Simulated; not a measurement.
# BAs, r2SCAN: a self-consistent calculation at fixed positions

Program: an electronic-structure code (development build), plane waves with its own PAW datasets. The cell is a known structure type with other elements put in, at an estimated volume, with no exact symmetry. It was generated, and needn't be a real material.

## Input

Lengths are in Å, energies in eV and positions fractional. Keys for the starting density, mixing and convergence are left out.

```yaml
crystal:
  lattice:
    - [0.05443123, 2.38969266, 2.43668053]
    - [2.42861796, 0.02564636, 2.4654664]
    - [2.43533447, 2.42519404, 0.01892985]
  atoms:
    - { symbol: B, position: [0.001328, 0.978915, 0.998054] }
    - { symbol: As, position: [0.544773, 0.472495, 0.511823] }
kpoints:
  mp_grid: { grid: [7, 6, 6], shift: [0.0, 0.0, 0.0] }
magnetization:
  spin_polarized: false
scf:
  occupations: { method: fermi_dirac, width: 0.0313 }
  lower_state_search: "off"
hamiltonian:
  pseudopotentials: { kind: paw }
  xc: r2scan
basis:
  ecutwfc: 500
```

## Result

- Free energy: -5019.0842 eV per cell, -2509.5421 eV per atom (its zero depends on the PAW datasets)
- Energy extrapolated to zero smearing: -5019.0828 eV per cell
- Valence electrons: 18
- k-points at the start of the run: 128
- Spin: not polarised

Electrons near each atom are the smooth valence density's integral over a sphere (radii in Å: B 1.15, As 1.40). The spheres may overlap, only waves up to 11 Å⁻¹ are summed, and the values aren't ionic charges.

| Atom | Electrons |
|---|---|
| B 1 | 2.47 |
| As 2 | 14.04 |

Long-wave Fourier components of the smooth valence density, as its integral over the cell times exp(-iG·r), in electrons:

| h k l | d, Å | Re | Im |
|---|---|---|---|
| 1 1 1 | 2.825 | -8.30 | 1.93 |
| 0 0 1 | 2.796 | -8.38 | 0.73 |
| 0 1 0 | 2.784 | -8.25 | -1.49 |
| 1 0 0 | 2.741 | -7.94 | 2.62 |
| 1 1 0 | 2.441 | 9.36 | -0.81 |
| 0 1 1 | 2.404 | 9.21 | 0.95 |
| 1 0 1 | 2.394 | 8.70 | -2.91 |
| 1 2 1 | 1.730 | 6.23 | -0.01 |
| 1 1 2 | 1.718 | 5.96 | -1.49 |
| 0 1 -1 | 1.713 | 5.95 | 1.48 |
| 2 1 1 | 1.706 | 5.50 | -2.64 |
| 1 0 -1 | 1.696 | 5.96 | -1.22 |
| 1 -1 0 | 1.675 | 5.37 | -2.57 |
| 2 2 1 | 1.477 | -4.77 | 1.47 |

This state isn't known to be the ground state.
